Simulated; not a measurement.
# P4O16B4, a composed functional: a self-consistent calculation at fixed positions

Program: an electronic-structure code (development build), plane waves with its own PAW datasets. The cell is a crystal's, with a point defect. It was generated, and needn't be a real material.

## Input

Lengths are in Å, energies in eV and positions fractional. Keys for the starting density, mixing and convergence are left out.

```yaml
crystal:
  lattice:
    - [2.168672, 6.453444, 3.33684]
    - [6.606671, -2.145068, 3.25927]
    - [2.176474, 2.09864, -3.239161]
  atoms:
    - { symbol: P, position: [0.007812, 0.991615, 0.986005] }
    - { symbol: P, position: [0.955823, 0.51698, 0.515664] }
    - { symbol: P, position: [0.509953, 0.262945, 0.764869] }
    - { symbol: P, position: [0.497541, 0.736475, 0.25734] }
    - { symbol: O, position: [0.365825, 0.437396, 0.296382] }
    - { symbol: B, position: [0.367205, 0.933135, 0.812494] }
    - { symbol: B, position: [0.869394, 0.198776, 0.566753] }
    - { symbol: B, position: [0.870135, 0.681512, 0.058524] }
    - { symbol: O, position: [0.183366, 0.054312, 0.988658] }
    - { symbol: O, position: [0.188566, 0.545865, 0.456268] }
    - { symbol: O, position: [0.693533, 0.28608, 0.708575] }
    - { symbol: O, position: [0.697136, 0.782994, 0.16377] }
    - { symbol: O, position: [0.351486, 0.405106, 0.993363] }
    - { symbol: O, position: [0.37277, 0.883442, 0.499156] }
    - { symbol: O, position: [0.862683, 0.120158, 0.25722] }
    - { symbol: O, position: [0.879558, 0.643811, 0.76364] }
    - { symbol: O, position: [0.424258, 0.278758, 0.467223] }
    - { symbol: O, position: [0.419994, 0.786312, 0.961358] }
    - { symbol: O, position: [0.926254, 0.03883, 0.729534] }
    - { symbol: O, position: [0.946054, 0.508002, 0.220539] }
    - { symbol: B, position: [0.987267, 0.308233, 0.572744] }
    - { symbol: O, position: [0.984751, 0.82273, 0.043389] }
    - { symbol: O, position: [0.505506, 0.043374, 0.811979] }
    - { symbol: O, position: [0.509295, 0.565292, 0.339417] }
kpoints:
  mp_grid: { grid: [3, 3, 4], shift: [0.0, 0.5, 0.5] }
magnetization:
  spin_polarized: false
scf:
  occupations: { method: fermi_dirac }
  lower_state_search: "off"
hamiltonian:
  pseudopotentials: { kind: paw }
  xc: { exchange: rpw86, correlation: lda }
basis:
  ecutwfc: 420
```

## Result

- Free energy: -13060.3666 eV per cell, -544.1819 eV per atom (its zero depends on the PAW datasets)
- Energy extrapolated to zero smearing: -13060.2900 eV per cell
- Valence electrons: 128
- k-points at the start of the run: 18
- Spin: not polarised

Electrons near each atom are the smooth valence density's integral over a sphere (radii in Å: P 1.39, O 0.95, B 1.15). The spheres may overlap, only waves up to 11 Å⁻¹ are summed, and the values aren't ionic charges.

| Atom | Electrons |
|---|---|
| P 1 | 11.31 |
| P 2 | 10.25 |
| P 3 | 9.11 |
| P 4 | 10.28 |
| O 5 | 5.93 |
| B 6 | 5.35 |
| B 7 | 5.36 |
| B 8 | 5.51 |
| O 9 | 6.05 |
| O 10 | 5.79 |
| O 11 | 6.26 |
| O 12 | 6.12 |
| O 13 | 5.97 |
| O 14 | 6.10 |
| O 15 | 6.00 |
| O 16 | 6.34 |
| O 17 | 5.92 |
| O 18 | 6.14 |
| O 19 | 6.20 |
| O 20 | 6.23 |
| B 21 | 3.73 |
| O 22 | 6.27 |
| O 23 | 5.90 |
| O 24 | 6.19 |

Long-wave Fourier components of the smooth valence density, as its integral over the cell times exp(-iG·r), in electrons:

| h k l | d, Å | Re | Im |
|---|---|---|---|
| 0 1 0 | 7.509 | -1.53 | 2.59 |
| 1 0 0 | 7.236 | -3.70 | -1.04 |
| 1 1 0 | 5.843 | 2.88 | 4.86 |
| 1 -1 0 | 4.747 | 3.71 | 1.06 |
| 0 0 1 | 4.311 | 3.41 | -2.56 |
| 1 0 1 | 4.147 | 1.50 | 1.70 |
| 0 1 -1 | 3.850 | 5.00 | -3.59 |
| 0 2 0 | 3.754 | 6.10 | -0.02 |
| 1 1 1 | 3.716 | -2.85 | -2.09 |
| 1 2 0 | 3.652 | 25.2 | -30.0 |
| 0 1 1 | 3.636 | 23.8 | 28.0 |
| 2 0 0 | 3.618 | 19.7 | 31.2 |
| 2 1 0 | 3.557 | 1.21 | 2.04 |
| 1 -1 1 | 3.550 | 29.3 | -21.0 |

This state isn't known to be the ground state.
